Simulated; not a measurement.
# NSiCSeH3, r2SCAN: a self-consistent calculation at fixed positions

Program: an electronic-structure code (development build), plane waves with its own PAW datasets. The system is an isolated atom, molecule or cluster in a periodic box.

## Input

Lengths are in Å, energies in eV and positions fractional. Keys for the starting density, mixing and convergence are left out.

```yaml
crystal:
  lattice:
    - [12.554803, 0.0, 0.0]
    - [0.0, 12.243944, 0.0]
    - [0.0, 0.0, 14.268279]
  atoms:
    - { symbol: "N", position: [0.561525677, 0.359422953, 0.378656392], spin: 0.25 }
    - { symbol: Si, position: [0.49515945, 0.415240127, 0.484826986], spin: 0.25 }
    - { symbol: C, position: [0.442514737, 0.46295141, 0.567756271], spin: 0.25 }
    - { symbol: Se, position: [0.372029878, 0.525596699, 0.674049394], spin: 0.25 }
    - { symbol: H, position: [0.531026471, 0.400961221, 0.325950606] }
    - { symbol: H, position: [0.639294901, 0.377389235, 0.388264755] }
    - { symbol: H, position: [0.360705099, 0.640577047, 0.636041087] }
kpoints:
  mp_grid: { grid: [1, 1, 1], shift: [0.0, 0.0, 0.0] }
magnetization:
  spin_polarized: true
scf:
  occupations: { method: fermi_dirac }
hamiltonian:
  pseudopotentials: { kind: paw }
  xc: r2scan
basis:
  ecutwfc: 500
total_charge: 1
```

## Result

- Free energy: -6790.0885 eV per cell, -970.0126 eV per atom (its zero depends on the PAW datasets)
- Energy extrapolated to zero smearing: -6790.0872 eV per cell
- Valence electrons: 31
- k-points at the start of the run: 1
- Spin: collinear
- Total spin moment of the cell: about 1.0 μB

Electrons near each atom are the smooth valence density's integral over a sphere (radii in Å: N 1.02, Si 1.40, C 1.06, Se 1.40, H 0.66). The spheres may overlap, only waves up to 11 Å⁻¹ are summed, and the values aren't ionic charges. The spin moments are the program's own, from other spheres that don't overlap.

| Atom | Electrons | Spin moment, μB |
|---|---|---|
| N 1 | 5.28 | 0.00 |
| Si 2 | 4.27 | 0.03 |
| C 3 | 4.02 | 0.07 |
| Se 4 | 15.05 | 0.06 |
| H 5 | 1.00 | 0.00 |
| H 6 | 0.95 | 0.00 |
| H 7 | 0.66 | -0.01 |

Long-wave Fourier components of the smooth valence density, as its integral over the cell times exp(-iG·r), in electrons:

| h k l | d, Å | Re | Im |
|---|---|---|---|
| 0 0 1 | 14.268 | -19.3 | 11.0 |
| 1 0 0 | 12.555 | -24.2 | -10.5 |
| 0 1 0 | 12.244 | -26.7 | -4.38 |
| 1 0 1 | 9.425 | 28.1 | -1.80 |
| 1 0 -1 | 9.425 | 3.25 | 11.6 |
| 0 1 1 | 9.292 | 10.5 | -7.62 |
| 0 1 -1 | 9.292 | 22.0 | 16.0 |
| 1 1 0 | 8.766 | 24.3 | 15.3 |
| 1 -1 0 | 8.766 | 16.8 | 6.09 |
| 1 1 1 | 7.469 | -21.9 | -1.22 |
| 1 1 -1 | 7.469 | -8.53 | -17.3 |
| 1 -1 1 | 7.469 | -26.7 | 6.26 |
| 1 -1 -1 | 7.469 | 4.79 | -8.31 |
| 0 0 2 | 7.134 | -3.27 | -8.87 |

This state isn't known to be the ground state.
